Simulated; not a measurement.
# Cu2Sc2O4S, r2SCAN: a self-consistent calculation at fixed positions

Program: an electronic-structure code (development build), plane waves with its own PAW datasets. The cell is a crystal's, with a point defect. It was generated, and needn't be a real material.

## Input

Lengths are in Å, energies in eV and positions fractional. Keys for the starting density, mixing and convergence are left out.

```yaml
crystal:
  lattice:
    - [3.412683, 0.010604, -0.108977]
    - [-1.697158, 2.963566, -0.028617]
    - [-0.385981, -0.339883, 11.517665]
  atoms:
    - { symbol: Cu, position: [0.316999, 0.669668, 0.251312], spin: 1.0 }
    - { symbol: Cu, position: [0.667941, 0.315279, 0.750579], spin: 1.0 }
    - { symbol: Sc, position: [0.968044, 0.979008, 0.506728] }
    - { symbol: Sc, position: [0.992689, 0.998177, 0.996107] }
    - { symbol: O, position: [0.298984, 0.657831, 0.079793] }
    - { symbol: O, position: [0.660618, 0.385887, 0.593975] }
    - { symbol: O, position: [0.321001, 0.630123, 0.409109] }
    - { symbol: O, position: [0.637824, 0.326803, 0.912886] }
    - { symbol: S, position: [0.447138, 0.775008, 0.842633] }
kpoints:
  mp_grid: { grid: [6, 6, 2], shift: [0.0, 0.0, 0.0] }
magnetization:
  spin_polarized: true
scf:
  occupations: { method: fermi_dirac }
hamiltonian:
  pseudopotentials: { kind: paw }
  xc: r2scan
basis:
  ecutwfc: 500
```

## Result

- Free energy: -20728.3417 eV per cell, -2303.1491 eV per atom (its zero depends on the PAW datasets)
- Energy extrapolated to zero smearing: -20728.3360 eV per cell
- Valence electrons: 90
- k-points at the start of the run: 40
- Spin: collinear, with every site's spin moment under 0.01 μB

Electrons near each atom are the smooth valence density's integral over a sphere (radii in Å: Cu 1.40, Sc 1.40, O 0.95, S 1.32). The spheres may overlap, only waves up to 11 Å⁻¹ are summed, and the values aren't ionic charges.

| Atom | Electrons |
|---|---|
| Cu 1 | 18.67 |
| Cu 2 | 19.68 |
| Sc 3 | 9.56 |
| Sc 4 | 9.98 |
| O 5 | 5.72 |
| O 6 | 5.76 |
| O 7 | 5.71 |
| O 8 | 5.89 |
| S 9 | 6.21 |

Long-wave Fourier components of the smooth valence density, as its integral over the cell times exp(-iG·r), in electrons:

| h k l | d, Å | Re | Im |
|---|---|---|---|
| 0 0 1 | 11.486 | 3.39 | 5.71 |
| 0 0 2 | 5.743 | -8.72 | 4.61 |
| 0 0 3 | 3.829 | -1.47 | 1.97 |
| 0 1 0 | 2.965 | -11.0 | 3.13 |
| 1 0 0 | 2.958 | -11.8 | -1.04 |
| 1 -1 0 | 2.950 | -13.0 | 2.11 |
| 1 0 -1 | 2.926 | 32.0 | 2.05 |
| 0 1 -1 | 2.912 | -28.8 | -1.71 |
| 1 -1 -1 | 2.877 | -31.7 | 0.18 |
| 0 0 4 | 2.871 | 28.7 | -3.04 |
| 1 -1 1 | 2.838 | 26.6 | 1.07 |
| 0 1 1 | 2.832 | 32.1 | 2.03 |
| 1 0 1 | 2.808 | -33.4 | -5.40 |
| 1 0 -2 | 2.726 | 19.8 | 4.39 |

This state isn't known to be the ground state.
